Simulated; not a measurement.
# ReAg2Cl5, a composed functional: a self-consistent calculation at fixed positions

Program: an electronic-structure code (development build), plane waves with its own PAW datasets. The cell is a crystal's, with a point defect. It was generated, and needn't be a real material.

## Input

Lengths are in Å, energies in eV and positions fractional. Keys for the starting density, mixing and convergence are left out.

```yaml
crystal:
  lattice:
    - [6.689034, 0.010964, -0.103771]
    - [-3.335022, 5.847746, -0.054856]
    - [-3.429395, 1.841021, 5.625002]
  atoms:
    - { symbol: Re, position: [0.476107, 0.47971, 0.51355] }
    - { symbol: Ag, position: [0.736313, 0.232254, 0.303017] }
    - { symbol: Ag, position: [0.24816, 0.799064, 0.677119] }
    - { symbol: Cl, position: [0.413547, 0.298285, 0.269982] }
    - { symbol: Cl, position: [0.72124, 0.857531, 0.246327] }
    - { symbol: Cl, position: [0.630415, 0.746258, 0.789349] }
    - { symbol: Cl, position: [0.275525, 0.128113, 0.760323] }
    - { symbol: Cl, position: [0.822622, 0.341072, 0.737106] }
kpoints:
  mp_grid: { grid: [4, 3, 3], shift: [0.0, 0.5, 0.5] }
magnetization:
  spin_polarized: false
scf:
  occupations: { method: fermi_dirac }
  lower_state_search: "off"
hamiltonian:
  pseudopotentials: { kind: paw }
  xc: { exchange: { rpw86: 0.38, b88: 0.62 }, correlation: pbe }
basis:
  ecutwfc: 420
```

## Result

- Free energy: -31597.6728 eV per cell, -3949.7091 eV per atom (its zero depends on the PAW datasets)
- Energy extrapolated to zero smearing: -31597.5201 eV per cell
- Valence electrons: 88
- k-points at the start of the run: 19
- Spin: not polarised

Electrons near each atom are the smooth valence density's integral over a sphere (radii in Å: Re 1.40, Ag 1.40, Cl 1.28). The spheres may overlap, only waves up to 11 Å⁻¹ are summed, and the values aren't ionic charges.

| Atom | Electrons |
|---|---|
| Re 1 | 13.39 |
| Ag 2 | 17.92 |
| Ag 3 | 17.92 |
| Cl 4 | 6.38 |
| Cl 5 | 6.14 |
| Cl 6 | 6.17 |
| Cl 7 | 6.25 |
| Cl 8 | 6.18 |

Long-wave Fourier components of the smooth valence density, as its integral over the cell times exp(-iG·r), in electrons:

| h k l | d, Å | Re | Im |
|---|---|---|---|
| 0 0 1 | 5.604 | -24.2 | 5.95 |
| 0 1 0 | 5.589 | -2.54 | -6.45 |
| 1 -1 -1 | 5.497 | -5.59 | 6.78 |
| 1 0 0 | 5.417 | -21.4 | 4.61 |
| 1 0 -1 | 4.885 | -17.6 | 0.25 |
| 1 -1 0 | 4.754 | -10.1 | -5.17 |
| 0 1 1 | 4.721 | -16.9 | 2.63 |
| 0 1 -1 | 3.474 | 30.3 | 1.00 |
| 1 -1 -2 | 3.417 | 24.6 | -0.02 |
| 1 1 0 | 3.373 | 26.4 | -1.61 |
| 1 -2 -1 | 3.365 | 26.4 | 0.21 |
| 2 -1 -1 | 3.343 | 26.2 | 7.38 |
| 1 0 1 | 3.335 | 33.2 | 6.40 |
| 1 0 -2 | 2.969 | 15.1 | -5.32 |

This state isn't known to be the ground state.
